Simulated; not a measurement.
# Pd2Br4As, HSE06: a self-consistent calculation at fixed positions

Program: an electronic-structure code (development build), plane waves with its own PAW datasets. The cell is a crystal's, with a point defect. It was generated, and needn't be a real material.

## Input

Lengths are in Å, energies in eV and positions fractional. Keys for the starting density, mixing and convergence are left out.

```yaml
crystal:
  lattice:
    - [5.513513, 3.302705, -0.007604]
    - [-1.969581, 3.530891, 0.00535]
    - [3.730905, -0.110087, 6.415902]
  atoms:
    - { symbol: Pd, position: [0.01174, 0.947985, 0.986733] }
    - { symbol: Pd, position: [0.500827, 0.504307, 0.002816] }
    - { symbol: Br, position: [0.051335, 0.604765, 0.234869] }
    - { symbol: Br, position: [0.560683, 0.072492, 0.25246] }
    - { symbol: Br, position: [0.470868, 0.878309, 0.748296] }
    - { symbol: Br, position: [0.941281, 0.362689, 0.75921] }
    - { symbol: As, position: [0.154488, 0.809814, 0.529533] }
kpoints:
  mp_grid: { grid: [2, 3, 2], shift: [0, 0, 0] }
magnetization:
  spin_polarized: false
scf:
  occupations: { method: fermi_dirac, width: 0.1183 }
hamiltonian:
  pseudopotentials: { kind: paw }
  xc: hse06
basis:
  ecutwfc: 420
```

## Result

The hybrid ran on the mesh above. Its free energy and density were then corrected to a 3×5×3 mesh, by adding the change that a PBE run showed between the two meshes.

- Free energy: -29947.2130 eV per cell, -4278.1733 eV per atom (its zero depends on the PAW datasets)
- Valence electrons: 79
- k-points at the start of the run: 8
- Spin: not polarised

Electrons near each atom are the smooth valence density's integral over a sphere (radii in Å: Pd 1.40, Br 1.40, As 1.40). The spheres may overlap, only waves up to 11 Å⁻¹ are summed, and the values aren't ionic charges.

| Atom | Electrons |
|---|---|
| Pd 1 | 17.19 |
| Pd 2 | 17.13 |
| Br 3 | 6.13 |
| Br 4 | 6.04 |
| Br 5 | 6.06 |
| Br 6 | 6.18 |
| As 7 | 13.72 |

Long-wave Fourier components of the smooth valence density, as its integral over the cell times exp(-iG·r), in electrons:

| h k l | d, Å | Re | Im |
|---|---|---|---|
| 0 0 1 | 6.422 | 20.0 | 3.51 |
| 1 0 0 | 5.751 | 6.92 | -10.6 |
| 1 0 1 | 5.740 | -4.89 | 11.9 |
| 0 1 0 | 3.858 | 4.28 | 15.8 |
| 0 1 -1 | 3.852 | -3.90 | -7.50 |
| 1 0 -1 | 3.567 | -6.86 | 5.68 |
| 1 0 2 | 3.559 | 2.26 | -9.94 |
| 1 1 0 | 3.469 | 28.3 | 4.59 |
| 1 -1 1 | 3.374 | 27.0 | 4.35 |
| 2 0 1 | 3.212 | 23.0 | 8.09 |
| 0 0 2 | 3.211 | 21.4 | -2.33 |
| 1 1 1 | 3.054 | 22.5 | 3.94 |
| 1 1 -1 | 3.051 | 4.62 | -3.01 |
| 1 -1 0 | 2.991 | 6.65 | -10.8 |

This state isn't known to be the ground state.
